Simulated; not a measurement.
# Sn2S2Ni3, r2SCAN: a self-consistent calculation at fixed positions

Program: an electronic-structure code (development build), plane waves with its own PAW datasets. The cell is strained, with displaced atoms. It was generated, and needn't be a real material. It carries a charge of -2 e.

## Input

Lengths are in Å, energies in eV and positions fractional. Keys for the starting density, mixing and convergence are left out.

```yaml
crystal:
  lattice:
    - [2.732999, 1.532842, 4.282372]
    - [-2.735232, 1.528438, 4.285338]
    - [-0.00493, -3.197561, 4.332724]
  atoms:
    - { symbol: Sn, position: [0.49764, 0.489767, 0.515394] }
    - { symbol: S, position: [0.218653, 0.217455, 0.221361] }
    - { symbol: S, position: [0.780808, 0.795058, 0.766798] }
    - { symbol: Ni, position: [0.502552, 0.51569, 0.996106] }
    - { symbol: Ni, position: [0.023503, 0.505946, 0.495742] }
    - { symbol: Ni, position: [0.497961, 0.001013, 0.513629] }
    - { symbol: Sn, position: [0.009287, 0.991754, 0.004776] }
kpoints:
  mp_grid: { grid: [4, 4, 4], shift: [0.0, 0.5, 0.0] }
magnetization:
  spin_polarized: true
scf:
  occupations: { method: fermi_dirac }
hamiltonian:
  pseudopotentials: { kind: paw }
  xc: r2scan
total_charge: -2
basis:
  ecutwfc: 500
```

## Result

- Free energy: -31399.1329 eV per cell, -4485.5904 eV per atom (its zero depends on the PAW datasets)
- Energy extrapolated to zero smearing: -31399.0953 eV per cell
- Valence electrons: 96
- k-points at the start of the run: 32
- Spin: collinear, with every site's spin moment under 0.01 μB

Electrons near each atom are the smooth valence density's integral over a sphere (radii in Å: Sn 1.40, S 1.32, Ni 1.38). The spheres may overlap, only waves up to 11 Å⁻¹ are summed, and the values aren't ionic charges.

| Atom | Electrons |
|---|---|
| Sn 1 | 12.53 |
| S 2 | 5.75 |
| S 3 | 5.94 |
| Ni 4 | 18.33 |
| Ni 5 | 18.33 |
| Ni 6 | 18.41 |
| Sn 7 | 12.48 |

Long-wave Fourier components of the smooth valence density, as the integral over the cell of the density times exp(-iG·r), in electrons:

| h k l | d, Å | Re | Im |
|---|---|---|---|
| 0 0 1 | 4.469 | -14.5 | 2.06 |
| 1 0 0 | 4.430 | -14.3 | -3.04 |
| 0 1 0 | 4.427 | -13.7 | 1.83 |
| 1 1 1 | 4.299 | 42.1 | -5.31 |
| 0 1 1 | 3.839 | -2.17 | 2.26 |
| 1 0 1 | 3.832 | -2.37 | -1.32 |
| 1 1 0 | 3.775 | -1.98 | 1.88 |
| 1 -1 0 | 2.734 | 6.23 | 1.29 |
| 1 0 -1 | 2.732 | 6.33 | 4.57 |
| 0 1 -1 | 2.729 | 6.18 | 1.19 |
| 1 1 2 | 2.690 | 5.16 | 1.83 |
| 1 2 1 | 2.653 | 4.90 | 4.19 |
| 2 1 1 | 2.651 | 4.07 | -2.36 |
| 1 -1 -1 | 2.334 | 35.8 | -0.50 |

This state isn't known to be the ground state.
